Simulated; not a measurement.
# N2C4H8, r2SCAN: a self-consistent calculation at fixed positions

Program: an electronic-structure code (development build), plane waves with its own PAW datasets. The system is an isolated atom, molecule or cluster in a periodic box.

## Input

Lengths are in Å, energies in eV and positions fractional. Keys for the starting density, mixing and convergence are left out.

```yaml
crystal:
  lattice:
    - [11.253063, 0.0, 0.0]
    - [0.0, 10.507781, 0.0]
    - [0.0, 0.0, 12.18835]
  atoms:
    - { symbol: "N", position: [0.380370863, 0.530215798, 0.493695342] }
    - { symbol: C, position: [0.494122499, 0.561814174, 0.551702473] }
    - { symbol: C, position: [0.606806786, 0.524829956, 0.489966917] }
    - { symbol: C, position: [0.556866263, 0.465648164, 0.381478026] }
    - { symbol: "N", position: [0.49856802, 0.615005894, 0.6463074] }
    - { symbol: C, position: [0.41939112, 0.475183896, 0.388398909] }
    - { symbol: H, position: [0.341981008, 0.4648159, 0.53773943] }
    - { symbol: H, position: [0.657218362, 0.459019006, 0.535609509] }
    - { symbol: H, position: [0.658018992, 0.602508714, 0.468974684] }
    - { symbol: H, position: [0.58688599, 0.515311237, 0.315738706] }
    - { symbol: H, position: [0.580722858, 0.366236569, 0.382441145] }
    - { symbol: H, position: [0.5781359, 0.633763431, 0.684261294] }
    - { symbol: H, position: [0.388553063, 0.532486372, 0.325824794] }
    - { symbol: H, position: [0.385036774, 0.378727013, 0.386467397] }
kpoints:
  mp_grid: { grid: [1, 1, 1], shift: [0.0, 0.0, 0.0] }
magnetization:
  spin_polarized: false
scf:
  occupations: { method: fermi_dirac, width: 0.0338 }
  lower_state_search: "off"
hamiltonian:
  pseudopotentials: { kind: paw }
  xc: r2scan
basis:
  ecutwfc: 500
```

## Result

- Free energy: -1903.8175 eV per cell, -135.9870 eV per atom (its zero depends on the PAW datasets)
- Energy extrapolated to zero smearing: -1903.8175 eV per cell
- Valence electrons: 34
- k-points at the start of the run: 1
- Spin: not polarised

Electrons near each atom are the smooth valence density's integral over a sphere (radii in Å: N 1.02, C 1.06, H 0.66). The spheres may overlap, only waves up to 11 Å⁻¹ are summed, and the values aren't ionic charges.

| Atom | Electrons |
|---|---|
| N 1 | 5.48 |
| C 2 | 4.81 |
| C 3 | 4.75 |
| C 4 | 4.71 |
| N 5 | 5.40 |
| C 6 | 4.78 |
| H 7 | 1.05 |
| H 8 | 0.93 |
| H 9 | 0.96 |
| H 10 | 0.99 |
| H 11 | 0.90 |
| H 12 | 0.94 |
| H 13 | 0.97 |
| H 14 | 0.90 |

Long-wave Fourier components of the smooth valence density, as its integral over the cell times exp(-iG·r), in electrons:

| h k l | d, Å | Re | Im |
|---|---|---|---|
| 0 0 1 | 12.188 | -26.6 | -2.20 |
| 1 0 0 | 11.253 | -27.8 | -0.84 |
| 0 1 0 | 10.508 | -29.7 | 4.68 |
| 1 0 1 | 8.268 | 20.9 | 2.02 |
| 1 0 -1 | 8.268 | 21.9 | -0.35 |
| 0 1 1 | 7.958 | 18.6 | -0.39 |
| 0 1 -1 | 7.958 | 28.5 | -6.31 |
| 1 1 0 | 7.680 | 23.9 | -3.30 |
| 1 -1 0 | 7.680 | 24.4 | 5.25 |
| 1 1 1 | 6.498 | -13.6 | -0.06 |
| 1 1 -1 | 6.498 | -23.8 | 4.14 |
| 1 -1 1 | 6.498 | -23.2 | -5.81 |
| 1 -1 -1 | 6.498 | -14.8 | -1.97 |
| 0 0 2 | 6.094 | 11.2 | 3.30 |

This state isn't known to be the ground state.
